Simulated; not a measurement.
# Sb2Ag2Mg2, a composed functional: a self-consistent calculation at fixed positions

Program: an electronic-structure code (development build), plane waves with its own PAW datasets. The cell matches entry 1543080 of the Crystallography Open Database, at 1.006 times its volume per atom.

## Input

Lengths are in Å, energies in eV and positions fractional. Keys for the starting density, mixing and convergence are left out.

```yaml
crystal:
  lattice:
    - [4.42896923, 0.0, 0.0]
    - [0.0, 4.42896923, 0.0]
    - [0.0, 0.0, 6.90372121]
  atoms:
    - { symbol: Sb, position: [0.25, 0.25, 0.7292] }
    - { symbol: Sb, position: [0.75, 0.75, 0.2708] }
    - { symbol: Ag, position: [0.75, 0.25, 0.0] }
    - { symbol: Ag, position: [0.25, 0.75, 0.0] }
    - { symbol: Mg, position: [0.25, 0.25, 0.333] }
    - { symbol: Mg, position: [0.75, 0.75, 0.667] }
kpoints:
  mp_grid: { grid: [4, 4, 3], shift: [0.0, 0.0, 0.5] }
magnetization:
  spin_polarized: false
scf:
  occupations: { method: fermi_dirac }
  lower_state_search: "off"
hamiltonian:
  pseudopotentials: { kind: paw }
  xc: { exchange: r2scan, correlation: pbesol }
basis:
  ecutwfc: 500
```

## Result

- Free energy: -32099.8512 eV per cell, -5349.9752 eV per atom (its zero depends on the PAW datasets)
- Energy extrapolated to zero smearing: -32099.8377 eV per cell
- Valence electrons: 88
- k-points at the start of the run: 12
- Spin: not polarised

Electrons near each atom are the smooth valence density's integral over a sphere (radii in Å: Sb 1.40, Ag 1.40, Mg 1.40). The spheres may overlap, only waves up to 11 Å⁻¹ are summed, and the values aren't ionic charges.

| Atom | Electrons |
|---|---|
| Sb 1 | 13.27 |
| Sb 2 | 13.27 |
| Ag 3 | 18.09 |
| Ag 4 | 18.09 |
| Mg 5 | 8.74 |
| Mg 6 | 8.74 |

Long-wave Fourier components of the smooth valence density, as the integral over the cell of the density times exp(-iG·r), in electrons:

| h k l | d, Å | Re | Im |
|---|---|---|---|
| 0 0 1 | 6.904 | 22.3 | 0.00 |
| 0 1 1 | 3.728 | 7.54 | 0.00 |
| 0 1 -1 | 3.728 | -7.54 | 0.00 |
| 1 0 1 | 3.728 | 7.54 | 0.00 |
| 1 0 -1 | 3.728 | -7.54 | 0.00 |
| 0 0 2 | 3.452 | 1.02 | 0.00 |
| 1 1 0 | 3.132 | -6.64 | 0.00 |
| 1 -1 0 | 3.132 | 6.64 | 0.00 |
| 1 1 1 | 2.852 | 33.5 | 0.00 |
| 1 1 -1 | 2.852 | 33.5 | 0.00 |
| 1 -1 1 | 2.852 | -33.5 | 0.00 |
| 1 -1 -1 | 2.852 | -33.5 | 0.00 |
| 0 1 2 | 2.723 | 7.33 | 0.00 |
| 0 1 -2 | 2.723 | -7.33 | 0.00 |

This state isn't known to be the ground state.
